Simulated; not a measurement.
# Hg2Tb2, PBE: a self-consistent calculation at fixed positions

Program: an electronic-structure code (development build), plane waves with its own PAW datasets. The cell is a known structure type with other elements put in, at an estimated volume. It was generated, and needn't be a real material.

## Input

Lengths are in Å, energies in eV and positions fractional. Keys for the starting density, mixing and convergence are left out.

```yaml
crystal:
  lattice:
    - [0.0, 6.30669759, 6.30669759]
    - [3.15334879, 0.0, 3.15334879]
    - [3.15334879, 3.15334879, 0.0]
  atoms:
    - { symbol: Hg, position: [0.0, 0.0, 0.0] }
    - { symbol: Hg, position: [0.5, 0.0, 0.0] }
    - { symbol: Tb, position: [0.125, 0.25, 0.25], spin: 6.0 }
    - { symbol: Tb, position: [0.625, 0.25, 0.25], spin: -6.0 }
kpoints:
  mp_grid: { grid: [3, 5, 5], shift: [0.5, 0.5, 0.5] }
magnetization:
  spin_polarized: true
scf:
  occupations: { method: gaussian, width: 0.0172 }
hamiltonian:
  pseudopotentials: { kind: paw }
  xc: pbe
basis:
  ecutwfc: 420
```

## Result

- Free energy: -47512.2942 eV per cell, -11878.0735 eV per atom (its zero depends on the PAW datasets)
- Energy extrapolated to zero smearing: -47512.2936 eV per cell
- Valence electrons: 78
- k-points at the start of the run: 38 (the crystal's symmetry wasn't imposed)
- Spin: collinear
- Total spin moment of the cell: about 0.0 μB

Electrons near each atom are the smooth valence density's integral over a sphere (radii in Å: Hg 1.40, Tb 1.40). The spheres may overlap, only waves up to 11 Å⁻¹ are summed, and the values aren't ionic charges. The spin moments are the program's own, from other spheres that don't overlap.

| Atom | Electrons | Spin moment, μB |
|---|---|---|
| Hg 1 | 18.87 | 0.00 |
| Hg 2 | 18.87 | 0.00 |
| Tb 3 | 16.91 | 5.70 |
| Tb 4 | 16.91 | -5.70 |

Long-wave Fourier components of the smooth valence density, as its integral over the cell times exp(-iG·r), in electrons:

| h k l | d, Å | Re | Im |
|---|---|---|---|
| 2 0 0 | 3.641 | 28.7 | -26.2 |
| 2 1 1 | 3.641 | 28.7 | 26.2 |
| 0 1 0 | 3.641 | 28.7 | -26.2 |
| 0 0 1 | 3.641 | 28.7 | -26.2 |
| 2 1 0 | 3.153 | 1.92 | 0.00 |
| 2 0 1 | 3.153 | 1.90 | 0.00 |
| 0 1 1 | 3.153 | 1.92 | 0.00 |
| 4 1 1 | 2.230 | 35.7 | 0.00 |
| 2 -1 0 | 2.230 | 35.8 | 0.00 |
| 2 0 -1 | 2.230 | 35.7 | 0.00 |
| 0 1 -1 | 2.230 | 35.8 | 0.00 |
| 2 2 1 | 2.230 | 35.7 | 0.00 |
| 2 1 2 | 2.230 | 35.8 | 0.00 |
| 4 0 1 | 1.901 | 14.1 | 14.3 |

This state isn't known to be the ground state. An open f shell has many self-consistent states, and a run often ends in a higher one.
